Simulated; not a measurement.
# Cl8Pa2, r2SCAN: a self-consistent calculation at fixed positions

Program: an electronic-structure code (development build), plane waves with its own PAW datasets. The cell is a known structure type with other elements put in, at an estimated volume. It was generated, and needn't be a real material.

## Input

Lengths are in Å, energies in eV and positions fractional. Keys for the starting density, mixing and convergence are left out.

```yaml
crystal:
  lattice:
    - [-4.24142, 4.24142, 3.82468]
    - [4.24142, -4.24142, 3.82468]
    - [4.24142, 4.24142, -3.82468]
  atoms:
    - { symbol: Cl, position: [0.361, 0.804, 0.557] }
    - { symbol: Cl, position: [0.804, 0.747, 0.443] }
    - { symbol: Cl, position: [0.747, 0.804, 0.943] }
    - { symbol: Cl, position: [0.804, 0.361, 0.057] }
    - { symbol: Cl, position: [0.639, 0.196, 0.443] }
    - { symbol: Cl, position: [0.196, 0.639, 0.943] }
    - { symbol: Cl, position: [0.253, 0.196, 0.057] }
    - { symbol: Cl, position: [0.196, 0.253, 0.557] }
    - { symbol: Pa, position: [0.125, 0.875, 0.25] }
    - { symbol: Pa, position: [0.875, 0.125, 0.75] }
kpoints:
  mp_grid: { grid: [3, 3, 3], shift: [0.0, 0.0, 0.0] }
magnetization:
  spin_polarized: false
scf:
  occupations: { method: fermi_dirac }
  lower_state_search: "off"
hamiltonian:
  pseudopotentials: { kind: paw }
  xc: r2scan
basis:
  ecutwfc: 500
```

## Result

- Free energy: -36004.8362 eV per cell, -3600.4836 eV per atom (its zero depends on the PAW datasets)
- Energy extrapolated to zero smearing: -36004.5989 eV per cell
- Valence electrons: 82
- k-points at the start of the run: 6
- Spin: not polarised

Electrons near each atom are the smooth valence density's integral over a sphere (radii in Å: Cl 1.28, Pa 1.40). The spheres may overlap, only waves up to 11 Å⁻¹ are summed, and the values aren't ionic charges.

| Atom | Electrons |
|---|---|
| Cl 1 | 6.26 |
| Cl 2 | 6.26 |
| Cl 3 | 6.26 |
| Cl 4 | 6.26 |
| Cl 5 | 6.26 |
| Cl 6 | 6.26 |
| Cl 7 | 6.26 |
| Cl 8 | 6.26 |
| Pa 9 | 9.57 |
| Pa 10 | 9.57 |

Long-wave Fourier components of the smooth valence density, as its integral over the cell times exp(-iG·r), in electrons:

| h k l | d, Å | Re | Im |
|---|---|---|---|
| 0 1 0 | 5.681 | 13.1 | 0.00 |
| 0 1 -1 | 5.681 | -13.1 | 0.00 |
| 1 0 0 | 5.681 | 13.1 | 0.00 |
| 1 0 -1 | 5.681 | 13.1 | 0.00 |
| 1 -1 1 | 4.241 | -19.3 | 0.00 |
| 1 -1 -1 | 4.241 | 19.3 | 0.00 |
| 0 1 1 | 3.399 | -1.54 | 0.00 |
| 0 1 -2 | 3.399 | 1.54 | 0.00 |
| 1 0 1 | 3.399 | 1.54 | 0.00 |
| 1 0 -2 | 3.399 | 1.54 | 0.00 |
| 1 -2 0 | 3.399 | 1.54 | 0.00 |
| 1 -2 1 | 3.399 | 1.54 | 0.00 |
| 2 -1 0 | 3.399 | 1.54 | 0.00 |
| 2 -1 -1 | 3.399 | -1.54 | 0.00 |

This state isn't known to be the ground state.
